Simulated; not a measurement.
# Sr2Ni4P7Br, PBE: a self-consistent calculation at fixed positions

Program: an electronic-structure code (development build), plane waves with its own PAW datasets. The cell is a crystal's, with a point defect. It was generated, and needn't be a real material.

## Input

Lengths are in Å, energies in eV and positions fractional. Keys for the starting density, mixing and convergence are left out.

```yaml
crystal:
  lattice:
    - [-5.312143, -0.123068, 0.135296]
    - [2.409108, 0.22397, 9.034831]
    - [2.769354, 5.008104, 0.014265]
  atoms:
    - { symbol: Sr, position: [0.642566, 0.239491, 0.24631] }
    - { symbol: Sr, position: [0.359977, 0.759053, 0.754021] }
    - { symbol: Ni, position: [0.007312, 0.031195, 0.243693] }
    - { symbol: Ni, position: [0.221471, 0.48756, 0.218889] }
    - { symbol: Ni, position: [0.008376, 0.002919, 0.739046] }
    - { symbol: Ni, position: [0.781132, 0.499784, 0.772364] }
    - { symbol: P, position: [0.325735, 0.131002, 0.667213] }
    - { symbol: P, position: [0.787431, 0.136438, 0.84759] }
    - { symbol: P, position: [0.058135, 0.362606, 0.854659] }
    - { symbol: P, position: [0.307264, 0.351889, 0.60993] }
    - { symbol: P, position: [0.633466, 0.870797, 0.348542] }
    - { symbol: Br, position: [0.179847, 0.867094, 0.158124] }
    - { symbol: P, position: [0.975602, 0.635941, 0.125024] }
    - { symbol: P, position: [0.699928, 0.65977, 0.402375] }
kpoints:
  mp_grid: { grid: [4, 2, 4], shift: [0.5, 0.0, 0.5] }
magnetization:
  spin_polarized: false
scf:
  occupations: { method: fermi_dirac }
  lower_state_search: "off"
hamiltonian:
  pseudopotentials: { kind: paw }
  xc: pbe
basis:
  ecutwfc: 420
```

## Result

- Free energy: -38522.9734 eV per cell, -2751.6410 eV per atom (its zero depends on the PAW datasets)
- Energy extrapolated to zero smearing: -38522.8802 eV per cell
- Valence electrons: 134
- k-points at the start of the run: 16
- Spin: not polarised

Electrons near each atom are the smooth valence density's integral over a sphere (radii in Å: Sr 1.40, Ni 1.38, P 1.39, Br 1.40). The spheres may overlap, only waves up to 11 Å⁻¹ are summed, and the values aren't ionic charges.

| Atom | Electrons |
|---|---|
| Sr 1 | 8.07 |
| Sr 2 | 8.05 |
| Ni 3 | 18.09 |
| Ni 4 | 18.28 |
| Ni 5 | 18.18 |
| Ni 6 | 18.28 |
| P 7 | 5.51 |
| P 8 | 5.16 |
| P 9 | 5.13 |
| P 10 | 4.93 |
| P 11 | 5.26 |
| Br 12 | 6.84 |
| P 13 | 5.29 |
| P 14 | 4.83 |

Long-wave Fourier components of the smooth valence density, as its integral over the cell times exp(-iG·r), in electrons:

| h k l | d, Å | Re | Im |
|---|---|---|---|
| 0 1 0 | 9.089 | 3.13 | -3.74 |
| 0 0 1 | 4.940 | 5.27 | -0.49 |
| 1 0 -1 | 4.646 | 26.3 | -1.40 |
| 1 -1 -1 | 4.577 | -31.1 | -0.20 |
| 0 2 0 | 4.545 | 43.8 | -2.82 |
| 1 0 0 | 4.511 | 32.1 | -3.51 |
| 0 1 1 | 4.408 | -7.01 | -1.22 |
| 1 -1 0 | 4.378 | 17.0 | 1.18 |
| 0 1 -1 | 4.276 | -3.00 | 0.94 |
| 1 1 -1 | 3.804 | -28.2 | 1.80 |
| 1 1 0 | 3.771 | 24.7 | -4.81 |
| 1 -2 -1 | 3.692 | 27.3 | -5.13 |
| 1 -2 0 | 3.548 | 30.4 | 4.00 |
| 0 2 1 | 3.407 | 3.14 | 1.83 |

This state isn't known to be the ground state.
